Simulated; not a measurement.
# H2, HSE06: a self-consistent calculation at fixed positions

Program: an electronic-structure code (development build), plane waves with its own PAW datasets. The system is an isolated atom, molecule or cluster in a periodic box.

## Input

Lengths are in Å, energies in eV and positions fractional. Keys for the starting density, mixing and convergence are left out.

```yaml
crystal:
  lattice:
    - [9.866135, 0.0, 0.0]
    - [0.0, 9.514313, 0.0]
    - [0.0, 0.0, 9.876984]
  atoms:
    - { symbol: H, position: [0.493951217, 0.502890119, 0.53590287], spin: 1.0 }
    - { symbol: H, position: [0.506048783, 0.497109881, 0.46409713], spin: 1.0 }
kpoints:
  mp_grid: { grid: [1, 1, 1], shift: [0, 0, 0] }
magnetization:
  spin_polarized: true
scf:
  occupations: { method: cold, width: 0.0102 }
hamiltonian:
  pseudopotentials: { kind: paw }
  xc: hse06
basis:
  ecutwfc: 420
```

## Result

- Free energy: -31.7851 eV per cell, -15.8926 eV per atom (its zero depends on the PAW datasets)
- Valence electrons: 2
- k-points at the start of the run: 1
- Spin: collinear, with every site's spin moment under 0.01 μB

Electrons near each atom are the smooth valence density's integral over a sphere (radii in Å: H 0.66). The spheres may overlap, only waves up to 11 Å⁻¹ are summed, and the values aren't ionic charges.

| Atom | Electrons |
|---|---|
| H 1 | 0.81 |
| H 2 | 0.81 |

Long-wave Fourier components of the smooth valence density, as its integral over the cell times exp(-iG·r), in electrons:

| h k l | d, Å | Re | Im |
|---|---|---|---|
| 0 0 1 | 9.877 | -1.89 | 0.00 |
| 1 0 0 | 9.866 | -1.91 | 0.00 |
| 0 1 0 | 9.514 | -1.91 | 0.00 |
| 1 0 1 | 6.980 | 1.82 | 0.00 |
| 1 0 -1 | 6.980 | 1.80 | 0.00 |
| 0 1 1 | 6.852 | 1.80 | 0.00 |
| 0 1 -1 | 6.852 | 1.81 | 0.00 |
| 1 1 0 | 6.849 | 1.83 | 0.00 |
| 1 -1 0 | 6.849 | 1.83 | 0.00 |
| 1 1 1 | 5.628 | -1.74 | 0.00 |
| 1 1 -1 | 5.628 | -1.73 | 0.00 |
| 1 -1 1 | 5.628 | -1.74 | 0.00 |
| 1 -1 -1 | 5.628 | -1.72 | 0.00 |
| 0 0 2 | 4.939 | 1.60 | 0.00 |

This state isn't known to be the ground state.
